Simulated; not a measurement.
# Ge2Mg4, r2SCAN: a self-consistent calculation at fixed positions

Program: an electronic-structure code (development build), plane waves with its own PAW datasets. The cell is strained, with displaced atoms. It was generated, and needn't be a real material.

## Input

Lengths are in Å, energies in eV and positions fractional. Keys for the starting density, mixing and convergence are left out.

```yaml
crystal:
  lattice:
    - [-3.180982, 0.013219, 3.194913]
    - [3.112672, -0.052827, 3.126604]
    - [-0.066046, 6.218125, -0.039608]
  atoms:
    - { symbol: Ge, position: [0.026753, 0.023325, 0.005536] }
    - { symbol: Ge, position: [0.483724, 0.477345, 0.485907] }
    - { symbol: Mg, position: [0.99018, 0.470157, 0.19444] }
    - { symbol: Mg, position: [0.555603, 0.012122, 0.735018] }
    - { symbol: Mg, position: [0.975449, 0.520131, 0.758411] }
    - { symbol: Mg, position: [0.473832, 0.916815, 0.248528] }
kpoints:
  mp_grid: { grid: [4, 4, 3], shift: [0.0, 0.0, 0.0] }
magnetization:
  spin_polarized: false
scf:
  occupations: { method: fermi_dirac, width: 0.015 }
  lower_state_search: "off"
hamiltonian:
  pseudopotentials: { kind: paw }
  xc: r2scan
basis:
  ecutwfc: 500
```

## Result

- Free energy: -16312.2180 eV per cell, -2718.7030 eV per atom (its zero depends on the PAW datasets)
- Energy extrapolated to zero smearing: -16312.2177 eV per cell
- Valence electrons: 68
- k-points at the start of the run: 26
- Spin: not polarised

Electrons near each atom are the smooth valence density's integral over a sphere (radii in Å: Ge 1.40, Mg 1.40). The spheres may overlap, only waves up to 11 Å⁻¹ are summed, and the values aren't ionic charges.

| Atom | Electrons |
|---|---|
| Ge 1 | 13.30 |
| Ge 2 | 13.16 |
| Mg 3 | 9.13 |
| Mg 4 | 8.95 |
| Mg 5 | 8.96 |
| Mg 6 | 9.03 |

Long-wave Fourier components of the smooth valence density, as the integral over the cell of the density times exp(-iG·r), in electrons:

| h k l | d, Å | Re | Im |
|---|---|---|---|
| 0 0 1 | 6.217 | 2.78 | -1.10 |
| 1 0 0 | 4.508 | 0.40 | 0.07 |
| 0 1 0 | 4.411 | -0.91 | -0.40 |
| 1 0 1 | 3.660 | 20.4 | 0.59 |
| 1 0 -1 | 3.639 | 29.9 | -2.09 |
| 0 1 -1 | 3.639 | 15.9 | -1.44 |
| 0 1 1 | 3.557 | 19.5 | 0.58 |
| 1 1 0 | 3.160 | -7.04 | -4.31 |
| 1 -1 0 | 3.146 | -7.70 | 2.78 |
| 0 0 2 | 3.108 | -7.11 | -4.28 |
| 1 1 -1 | 2.832 | 6.29 | -3.42 |
| 1 -1 1 | 2.831 | 1.19 | -1.28 |
| 1 1 1 | 2.802 | -10.7 | -8.69 |
| 1 -1 -1 | 2.783 | -5.30 | 1.72 |

This state isn't known to be the ground state.
